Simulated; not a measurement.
# S4MnInTi, PBE: a self-consistent calculation at fixed positions

Program: an electronic-structure code (development build), plane waves with its own PAW datasets. The cell is a known structure type with other elements put in, at an estimated volume. It was generated, and needn't be a real material.

## Input

Lengths are in Å, energies in eV and positions fractional. Keys for the starting density, mixing and convergence are left out.

```yaml
crystal:
  lattice:
    - [3.73549107, 0.0, 0.0]
    - [-1.86774603, 3.23503102, 0.0]
    - [0.0, 0.0, 12.1415387]
  atoms:
    - { symbol: S, position: [0.0, 0.0, 0.342] }
    - { symbol: S, position: [0.3333, 0.6667, 0.102] }
    - { symbol: Mn, position: [0.3333, 0.6667, 0.286], spin: 4.5, spin_axis: [1.0, 0.0, 0.0] }
    - { symbol: In, position: [0.3333, 0.6667, 0.804] }
    - { symbol: Ti, position: [0.0, 0.0, 0.537], spin: 1, spin_axis: [1.0, 0.0, 0.0] }
    - { symbol: S, position: [0.6667, 0.3333, 0.923] }
    - { symbol: S, position: [0.3333, 0.6667, 0.611] }
kpoints:
  mp_grid: { grid: [6, 6, 2], shift: [0.0, 0.0, 0.0] }
magnetization:
  noncollinear: true
  spin_orbit: false
scf:
  occupations: { method: fermi_dirac }
hamiltonian:
  pseudopotentials: { kind: paw }
  xc: pbe
basis:
  ecutwfc: 420
```

## Result

The moments were held by a constraint that the input above leaves out: spin_locking {"lock_directions": true}.

- Free energy: -15606.8081 eV per cell, -2229.5440 eV per atom (its zero depends on the PAW datasets)
- Energy extrapolated to zero smearing: -15606.7205 eV per cell
- Valence electrons: 64
- k-points at the start of the run: 26
- Spin: spinor wavefunctions
- Total spin moment of the cell: about (3.0, 0.0, 0.0) μB

Electrons near each atom are the smooth valence density's integral over a sphere (radii in Å: S 1.32, Mn 1.40, In 1.40, Ti 1.40). The spheres may overlap, only waves up to 11 Å⁻¹ are summed, and the values aren't ionic charges. The spin moments are the program's own, under a smooth weight round each atom that overlaps its neighbours', so an atom can show some of a neighbour's spin and they needn't add up to the total.

| Atom | Electrons | Spin moment (x, y, z), μB |
|---|---|---|
| S 1 | 5.64 | 0.15, 0.00, 0.00 |
| S 2 | 5.08 | -0.20, 0.00, 0.00 |
| Mn 3 | 14.65 | 2.95, 0.00, 0.00 |
| In 4 | 11.54 | 0.00, 0.00, 0.00 |
| Ti 5 | 11.12 | 0.00, 0.00, 0.00 |
| S 6 | 5.19 | -0.02, 0.00, 0.00 |
| S 7 | 5.69 | 0.00, 0.00, 0.00 |

Long-wave Fourier components of the smooth valence density, as its integral over the cell times exp(-iG·r), in electrons:

| h k l | d, Å | Re | Im |
|---|---|---|---|
| 0 0 1 | 12.142 | -8.15 | -1.74 |
| 0 0 2 | 6.071 | -8.34 | 7.10 |
| 0 0 3 | 4.047 | -2.54 | 13.0 |
| 1 0 0 | 3.235 | -3.11 | -18.8 |
| 0 1 0 | 3.235 | -3.11 | 18.8 |
| 1 -1 0 | 3.235 | -3.12 | 18.8 |
| 0 1 1 | 3.126 | -6.61 | -1.80 |
| 0 1 -1 | 3.126 | -13.8 | -2.00 |
| 1 0 1 | 3.126 | -13.8 | 2.00 |
| 1 0 -1 | 3.126 | -6.61 | 1.80 |
| 1 -1 1 | 3.126 | -6.61 | -1.80 |
| 1 -1 -1 | 3.126 | -13.8 | -2.00 |
| 0 0 4 | 3.035 | 4.67 | -23.3 |
| 0 1 2 | 2.855 | 9.49 | -16.9 |
